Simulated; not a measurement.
# Ga3LaPd2, HSE06: a self-consistent calculation at fixed positions

Program: an electronic-structure code (development build), plane waves with its own PAW datasets. The cell is strained, with displaced atoms. It was generated, and needn't be a real material.

## Input

Lengths are in Å, energies in eV and positions fractional. Keys for the starting density, mixing and convergence are left out.

```yaml
crystal:
  lattice:
    - [5.262601, -0.006458, 0.013136]
    - [-2.636893, 4.604269, 0.002147]
    - [0.010318, 0.007904, 4.174484]
  atoms:
    - { symbol: Ga, position: [0.529015, 0.026951, 0.466743] }
    - { symbol: Ga, position: [0.520876, 0.5377, 0.536397] }
    - { symbol: Ga, position: [0.982209, 0.491632, 0.490971] }
    - { symbol: La, position: [0.023206, 0.001158, 0.983424] }
    - { symbol: Pd, position: [0.283243, 0.675765, 0.03716] }
    - { symbol: Pd, position: [0.606678, 0.303892, 0.96028] }
kpoints:
  mp_grid: { grid: [2, 2, 3], shift: [0, 0, 0] }
magnetization:
  spin_polarized: false
scf:
  occupations: { method: fermi_dirac }
hamiltonian:
  pseudopotentials: { kind: paw }
  xc: hse06
basis:
  ecutwfc: 420
```

## Result

The hybrid ran on the mesh above. Its free energy and density were then corrected to a 4×4×4 mesh, by adding the change that a PBE run showed between the two meshes.

- Free energy: -31559.4261 eV per cell, -5259.9043 eV per atom (its zero depends on the PAW datasets)
- Valence electrons: 86
- k-points at the start of the run: 8
- Spin: not polarised

Electrons near each atom are the smooth valence density's integral over a sphere (radii in Å: Ga 1.40, La 1.40, Pd 1.40). The spheres may overlap, only waves up to 11 Å⁻¹ are summed, and the values aren't ionic charges.

| Atom | Electrons |
|---|---|
| Ga 1 | 12.47 |
| Ga 2 | 12.37 |
| Ga 3 | 12.43 |
| La 4 | 8.31 |
| Pd 5 | 17.66 |
| Pd 6 | 17.75 |

Long-wave Fourier components of the smooth valence density, as its integral over the cell times exp(-iG·r), in electrons:

| h k l | d, Å | Re | Im |
|---|---|---|---|
| 0 1 0 | 4.601 | -15.5 | -0.62 |
| 1 -1 0 | 4.573 | -20.6 | -5.04 |
| 1 0 0 | 4.563 | -18.6 | -1.65 |
| 0 0 1 | 4.174 | 2.81 | 0.47 |
| 0 1 1 | 3.098 | 8.60 | -3.39 |
| 1 0 1 | 3.090 | -3.14 | -10.8 |
| 1 -1 1 | 3.087 | 4.94 | 1.36 |
| 0 1 -1 | 3.086 | -0.35 | 2.02 |
| 1 -1 -1 | 3.079 | -3.84 | -11.0 |
| 1 0 -1 | 3.071 | 5.58 | -6.63 |
| 1 -2 0 | 2.653 | 15.2 | -0.08 |
| 1 1 0 | 2.647 | 13.6 | 6.33 |
| 2 -1 0 | 2.631 | 11.2 | 8.57 |
| 0 2 0 | 2.300 | 11.6 | -6.88 |

This state isn't known to be the ground state.
